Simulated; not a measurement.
# Co4Ru4As4, a composed functional: a self-consistent calculation at fixed positions

Program: an electronic-structure code (development build), plane waves with its own PAW datasets. The cell is a known structure type with other elements put in, then strained and with its atoms displaced. It was generated, and needn't be a real material.

## Input

Lengths are in Å, energies in eV and positions fractional. Keys for the starting density, mixing and convergence are left out.

```yaml
crystal:
  lattice:
    - [5.917693, -0.01177, 0.006924]
    - [-0.00745, 3.751805, -0.008]
    - [0.008224, -0.015012, 7.073849]
  atoms:
    - { symbol: Co, position: [0.882669, 0.25914, 0.037482] }
    - { symbol: Co, position: [0.65726, 0.757782, 0.541521] }
    - { symbol: Co, position: [0.402904, 0.27125, 0.419567] }
    - { symbol: Co, position: [0.164892, 0.755403, 0.944232] }
    - { symbol: Ru, position: [0.991214, 0.304758, 0.639468] }
    - { symbol: Ru, position: [0.554713, 0.719893, 0.175104] }
    - { symbol: Ru, position: [0.479697, 0.21593, 0.785221] }
    - { symbol: Ru, position: [0.010992, 0.745769, 0.307347] }
    - { symbol: As, position: [0.23697, 0.297392, 0.07652] }
    - { symbol: As, position: [0.250683, 0.711089, 0.602474] }
    - { symbol: As, position: [0.743702, 0.239344, 0.379474] }
    - { symbol: As, position: [0.734402, 0.801671, 0.904594] }
kpoints:
  mp_grid: { grid: [3, 5, 3], shift: [0.0, 0.5, 0.0] }
magnetization:
  spin_polarized: false
scf:
  occupations: { method: fermi_dirac }
  lower_state_search: "off"
hamiltonian:
  pseudopotentials: { kind: paw }
  xc: { exchange: pbe, correlation: pbe }
basis:
  ecutwfc: 420
```

## Result

- Free energy: -63441.6087 eV per cell, -5286.8007 eV per atom (its zero depends on the PAW datasets)
- Energy extrapolated to zero smearing: -63441.3651 eV per cell
- Valence electrons: 192
- k-points at the start of the run: 23
- Spin: not polarised

Electrons near each atom are the smooth valence density's integral over a sphere (radii in Å: Co 1.39, Ru 1.40, As 1.40). The spheres may overlap, only waves up to 11 Å⁻¹ are summed, and the values aren't ionic charges.

| Atom | Electrons |
|---|---|
| Co 1 | 17.46 |
| Co 2 | 17.29 |
| Co 3 | 17.41 |
| Co 4 | 17.43 |
| Ru 5 | 15.38 |
| Ru 6 | 15.41 |
| Ru 7 | 15.28 |
| Ru 8 | 15.23 |
| As 9 | 15.10 |
| As 10 | 14.85 |
| As 11 | 15.25 |
| As 12 | 14.92 |

Long-wave Fourier components of the smooth valence density, as its integral over the cell times exp(-iG·r), in electrons:

| h k l | d, Å | Re | Im |
|---|---|---|---|
| 0 0 1 | 7.074 | -0.95 | -2.86 |
| 1 0 0 | 5.918 | -1.78 | 3.86 |
| 1 0 1 | 4.544 | 22.4 | -6.00 |
| 1 0 -1 | 4.534 | 9.02 | -4.45 |
| 0 1 0 | 3.752 | -7.14 | 0.43 |
| 0 0 2 | 3.537 | 29.1 | 1.24 |
| 0 1 -1 | 3.320 | 8.82 | -2.04 |
| 0 1 1 | 3.309 | -0.47 | 6.31 |
| 1 -1 0 | 3.174 | -2.97 | 9.10 |
| 1 1 0 | 3.163 | -4.90 | 9.17 |
| 1 0 2 | 3.039 | -3.88 | -7.53 |
| 1 0 -2 | 3.033 | 17.8 | 7.13 |
| 2 0 0 | 2.959 | -9.10 | -6.51 |
| 1 -1 1 | 2.901 | -3.56 | -1.29 |

This state isn't known to be the ground state.
